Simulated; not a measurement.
# In4Sr2As4, a composed functional: a self-consistent calculation at fixed positions

Program: an electronic-structure code (development build), plane waves with its own PAW datasets. The cell matches entry 7707646 of the Crystallography Open Database, at 1.017 times its volume per atom.

## Input

Lengths are in Å, energies in eV and positions fractional. Keys for the starting density, mixing and convergence are left out.

```yaml
crystal:
  lattice:
    - [2.123029, 3.677192, 0.0]
    - [-2.123029, 3.677192, 0.0]
    - [0.0, 0.0, 18.212333]
  atoms:
    - { symbol: In, position: [0.33333, 0.33334, 0.1736] }
    - { symbol: In, position: [0.66667, 0.66666, 0.6736] }
    - { symbol: In, position: [0.33333, 0.33334, 0.3264] }
    - { symbol: In, position: [0.66667, 0.66666, 0.8264] }
    - { symbol: Sr, position: [0.0, 0.0, 0.0] }
    - { symbol: Sr, position: [0.0, 0.0, 0.5] }
    - { symbol: As, position: [0.33333, 0.33334, 0.60916] }
    - { symbol: As, position: [0.66667, 0.66666, 0.10916] }
    - { symbol: As, position: [0.33333, 0.33334, 0.89084] }
    - { symbol: As, position: [0.66667, 0.66666, 0.39084] }
kpoints:
  mp_grid: { grid: [3, 3, 1], shift: [0, 0, 0] }
magnetization:
  spin_polarized: false
scf:
  occupations: { method: fermi_dirac }
hamiltonian:
  pseudopotentials: { kind: paw }
  xc:
    exchange: pbe
    correlation: pbe
    exx: { coeff: 0.259, omega: 0.279 }
basis:
  ecutwfc: 420
```

## Result

The hybrid ran on the mesh above. Its free energy and density were then corrected to a 5×5×1 mesh, by adding the change that a PBE run showed between the two meshes.

- Free energy: -48937.4718 eV per cell, -4893.7472 eV per atom (its zero depends on the PAW datasets)
- Valence electrons: 132
- k-points at the start of the run: 3
- Spin: not polarised

Electrons near each atom are the smooth valence density's integral over a sphere (radii in Å: In 1.40, Sr 1.40, As 1.40). The spheres may overlap, only waves up to 11 Å⁻¹ are summed, and the values aren't ionic charges.

| Atom | Electrons |
|---|---|
| In 1 | 11.44 |
| In 2 | 11.44 |
| In 3 | 11.44 |
| In 4 | 11.44 |
| Sr 5 | 8.02 |
| Sr 6 | 8.02 |
| As 7 | 14.16 |
| As 8 | 14.16 |
| As 9 | 14.16 |
| As 10 | 14.16 |

Long-wave Fourier components of the smooth valence density, as its integral over the cell times exp(-iG·r), in electrons:

| h k l | d, Å | Re | Im |
|---|---|---|---|
| 0 0 2 | 9.106 | 1.42 | 0.00 |
| 0 0 4 | 4.553 | -45.9 | 0.00 |
| 0 1 0 | 3.677 | -29.3 | 0.00 |
| 1 1 0 | 3.677 | -29.3 | 0.00 |
| 1 0 0 | 3.677 | -29.3 | 0.00 |
| 0 1 1 | 3.604 | -1.95 | 0.00 |
| 0 1 -1 | 3.604 | 1.95 | 0.00 |
| 1 1 1 | 3.604 | 1.95 | 0.00 |
| 1 1 -1 | 3.604 | -1.95 | 0.00 |
| 1 0 1 | 3.604 | -1.95 | 0.00 |
| 1 0 -1 | 3.604 | 1.95 | 0.00 |
| 0 1 2 | 3.410 | 15.9 | 0.00 |
| 0 1 -2 | 3.410 | 15.9 | 0.00 |
| 1 1 2 | 3.410 | 15.9 | 0.00 |

This state isn't known to be the ground state.
